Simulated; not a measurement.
# F6Rb2KCr, a composed functional: a self-consistent calculation at fixed positions

Program: an electronic-structure code (development build), plane waves with its own PAW datasets. The cell is disordered. It was generated, and needn't be a real material.

## Input

Lengths are in Å, energies in eV and positions fractional. Keys for the starting density, mixing and convergence are left out.

```yaml
crystal:
  lattice:
    - [5.857222, -0.132835, -0.311357]
    - [0.790509, 5.705479, -1.347366]
    - [-1.10169, -0.934469, 6.048192]
  atoms:
    - { symbol: F, position: [0.632555, 0.302568, 0.298352] }
    - { symbol: F, position: [0.87335, 0.283315, 0.852751] }
    - { symbol: F, position: [0.217166, 0.724212, 0.196146] }
    - { symbol: F, position: [0.813738, 0.070891, 0.38746] }
    - { symbol: F, position: [0.515252, 0.030048, 0.239038] }
    - { symbol: F, position: [0.948101, 0.835754, 0.552612] }
    - { symbol: Rb, position: [0.091532, 0.362393, 0.312934] }
    - { symbol: Rb, position: [0.800558, 0.76813, 0.910387] }
    - { symbol: K, position: [0.424351, 0.29231, 0.857451] }
    - { symbol: Cr, position: [0.592544, 0.704574, 0.35935] }
kpoints:
  mp_grid: { grid: [3, 4, 3], shift: [0.0, 0.0, 0.5] }
magnetization:
  spin_polarized: false
scf:
  occupations: { method: fermi_dirac }
  lower_state_search: "off"
hamiltonian:
  pseudopotentials: { kind: paw }
  xc:
    exchange: { pbe: { weight: 1.0, kappa: 0.78, mu: 0.254 } }
    correlation: pbesol
basis:
  ecutwfc: 420
```

## Result

- Free energy: -16400.4598 eV per cell, -1640.0460 eV per atom (its zero depends on the PAW datasets)
- Energy extrapolated to zero smearing: -16400.2352 eV per cell
- Valence electrons: 83
- k-points at the start of the run: 19
- Spin: not polarised

Electrons near each atom are the smooth valence density's integral over a sphere (radii in Å: F 0.96, Rb 1.40, K 1.40, Cr 1.40). The spheres may overlap, only waves up to 11 Å⁻¹ are summed, and the values aren't ionic charges.

| Atom | Electrons |
|---|---|
| F 1 | 6.65 |
| F 2 | 6.65 |
| F 3 | 6.63 |
| F 4 | 6.61 |
| F 5 | 6.67 |
| F 6 | 6.61 |
| Rb 7 | 7.49 |
| Rb 8 | 7.49 |
| K 9 | 7.82 |
| Cr 10 | 12.72 |

Long-wave Fourier components of the smooth valence density, as its integral over the cell times exp(-iG·r), in electrons:

| h k l | d, Å | Re | Im |
|---|---|---|---|
| 1 0 0 | 5.712 | -4.44 | 18.2 |
| 0 0 1 | 5.617 | -6.42 | -22.3 |
| 0 1 0 | 5.442 | 2.32 | 1.50 |
| 0 1 -1 | 4.942 | -11.1 | -5.40 |
| 1 0 -1 | 4.460 | -1.13 | -18.7 |
| 1 1 -1 | 4.190 | 0.70 | 2.26 |
| 1 1 0 | 4.021 | 0.06 | 7.64 |
| 1 -1 0 | 3.864 | 0.84 | 5.91 |
| 1 0 1 | 3.666 | -1.88 | 5.26 |
| 1 -1 1 | 3.405 | 3.19 | 4.80 |
| 0 1 1 | 3.334 | 1.85 | -8.91 |
| 1 -1 -1 | 3.000 | -15.6 | -16.7 |
| 0 1 -2 | 2.995 | -8.26 | 13.8 |
| 1 1 -2 | 2.943 | -7.81 | 6.64 |

This state isn't known to be the ground state.
